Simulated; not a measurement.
# Ca2Mg4Sb4, r2SCAN: a self-consistent calculation at fixed positions

Program: an electronic-structure code (development build), plane waves with its own PAW datasets. The cell is a slab in vacuum. It was generated, and needn't be a real material.

## Input

Lengths are in Å, energies in eV and positions fractional. Keys for the starting density, mixing and convergence are left out.

```yaml
crystal:
  lattice:
    - [4.667861, 0.0, 0.0]
    - [-2.343611, 4.039355, 0.0]
    - [0.0, 0.0, 31.14401465]
  atoms:
    - { symbol: Ca, position: [0.988221, 0.992629, 0.42611754] }
    - { symbol: Ca, position: [0.989955, 0.969771, 0.67081354] }
    - { symbol: Mg, position: [0.322597, 0.687919, 0.3381731] }
    - { symbol: Mg, position: [0.330815, 0.648962, 0.58168684] }
    - { symbol: Mg, position: [0.648365, 0.347817, 0.27292564] }
    - { symbol: Mg, position: [0.639271, 0.32622, 0.51760117] }
    - { symbol: Sb, position: [0.289159, 0.623586, 0.48281565] }
    - { symbol: Sb, position: [0.339361, 0.666615, 0.72707436] }
    - { symbol: Sb, position: [0.682152, 0.343793, 0.36020771] }
    - { symbol: Sb, position: [0.678663, 0.346989, 0.61088697] }
kpoints:
  mp_grid: { grid: [5, 5, 1], shift: [0.5, 0.5, 0.0] }
magnetization:
  spin_polarized: false
scf:
  occupations: { method: fermi_dirac }
  lower_state_search: "off"
hamiltonian:
  pseudopotentials: { kind: paw }
  xc: r2scan
efield:
  axis: 3
  dipole_correction: true
  amplitude: 0.153
basis:
  ecutwfc: 500
```

## Result

- Free energy: -37349.1432 eV per cell, -3734.9143 eV per atom (its zero depends on the PAW datasets)
- Energy extrapolated to zero smearing: -37349.0344 eV per cell
- Valence electrons: 120
- k-points at the start of the run: 13
- Spin: not polarised

Electrons near each atom are the smooth valence density's integral over a sphere (radii in Å: Ca 1.40, Mg 1.40, Sb 1.40). The spheres may overlap, only waves up to 11 Å⁻¹ are summed, and the values aren't ionic charges.

| Atom | Electrons |
|---|---|
| Ca 1 | 8.34 |
| Ca 2 | 8.38 |
| Mg 3 | 8.89 |
| Mg 4 | 8.85 |
| Mg 5 | 8.67 |
| Mg 6 | 8.84 |
| Sb 7 | 13.27 |
| Sb 8 | 12.94 |
| Sb 9 | 13.34 |
| Sb 10 | 13.28 |

Long-wave Fourier components of the smooth valence density, as the integral over the cell of the density times exp(-iG·r), in electrons:

| h k l | d, Å | Re | Im |
|---|---|---|---|
| 0 0 1 | 31.144 | -76.7 | 3.18 |
| 0 0 2 | 15.572 | 1.54 | -0.38 |
| 0 0 3 | 10.381 | 23.7 | -1.41 |
| 0 0 4 | 7.786 | -1.55 | -4.60 |
| 0 0 5 | 6.229 | -12.0 | 9.49 |
| 0 0 6 | 5.191 | 3.73 | -0.98 |
| 0 0 7 | 4.449 | -4.41 | -16.0 |
| 1 -1 0 | 4.046 | -22.4 | -2.09 |
| 0 1 0 | 4.039 | -28.2 | 0.87 |
| 1 0 0 | 4.037 | -21.3 | -0.67 |
| 1 -1 1 | 4.012 | 0.17 | 6.09 |
| 1 -1 -1 | 4.012 | 27.5 | -2.71 |
| 0 1 1 | 4.006 | 4.91 | 4.63 |
| 0 1 -1 | 4.006 | 31.1 | -1.93 |

This state isn't known to be the ground state.
